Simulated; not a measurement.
# Cd2Na2Sb2, a composed functional: a self-consistent calculation at fixed positions

Program: an electronic-structure code (development build), plane waves with its own PAW datasets. The cell is a known structure type with other elements put in, then strained and with its atoms displaced. It was generated, and needn't be a real material.

## Input

Lengths are in Å, energies in eV and positions fractional. Keys for the starting density, mixing and convergence are left out.

```yaml
crystal:
  lattice:
    - [4.726673, -0.073469, 0.098787]
    - [-0.073469, 4.623451, -0.125225]
    - [0.166647, -0.211246, 7.710765]
  atoms:
    - { symbol: Cd, position: [0.768807, 0.283289, 0.485785] }
    - { symbol: Cd, position: [0.24672, 0.733371, 0.498737] }
    - { symbol: Na, position: [0.275782, 0.273431, 0.152835] }
    - { symbol: Na, position: [0.744341, 0.75534, 0.835204] }
    - { symbol: Sb, position: [0.242147, 0.264534, 0.718358] }
    - { symbol: Sb, position: [0.76095, 0.775438, 0.280206] }
kpoints:
  mp_grid: { grid: [4, 4, 3], shift: [0.5, 0.5, 0.0] }
magnetization:
  spin_polarized: false
scf:
  occupations: { method: fermi_dirac }
  lower_state_search: "off"
hamiltonian:
  pseudopotentials: { kind: paw }
  xc: { exchange: { pbe: 0.68, b88: 0.32 }, correlation: pbe }
basis:
  ecutwfc: 420
```

## Result

- Free energy: -32479.0969 eV per cell, -5413.1828 eV per atom (its zero depends on the PAW datasets)
- Energy extrapolated to zero smearing: -32479.0962 eV per cell
- Valence electrons: 88
- k-points at the start of the run: 24
- Spin: not polarised

Electrons near each atom are the smooth valence density's integral over a sphere (radii in Å: Cd 1.40, Na 1.40, Sb 1.40). The spheres may overlap, only waves up to 11 Å⁻¹ are summed, and the values aren't ionic charges.

| Atom | Electrons |
|---|---|
| Cd 1 | 18.79 |
| Cd 2 | 18.78 |
| Na 3 | 8.19 |
| Na 4 | 8.19 |
| Sb 5 | 13.17 |
| Sb 6 | 13.20 |

Long-wave Fourier components of the smooth valence density, as the integral over the cell of the density times exp(-iG·r), in electrons:

| h k l | d, Å | Re | Im |
|---|---|---|---|
| 0 0 1 | 7.697 | -33.4 | -1.47 |
| 1 0 0 | 4.722 | 2.24 | -0.03 |
| 0 1 0 | 4.617 | -5.29 | 0.26 |
| 1 0 1 | 4.101 | 7.49 | 0.23 |
| 0 1 -1 | 4.056 | -3.68 | 0.69 |
| 1 0 -1 | 3.953 | -13.6 | -0.51 |
| 0 1 1 | 3.869 | 11.7 | -1.86 |
| 0 0 2 | 3.849 | 4.89 | 2.36 |
| 1 -1 0 | 3.351 | 4.39 | 2.52 |
| 1 1 0 | 3.253 | -4.58 | 1.83 |
| 1 -1 1 | 3.152 | 30.4 | 1.40 |
| 1 0 2 | 3.045 | -19.6 | -0.15 |
| 0 1 -2 | 3.037 | 12.1 | -1.93 |
| 1 1 -1 | 3.006 | -32.6 | 5.30 |

This state isn't known to be the ground state.
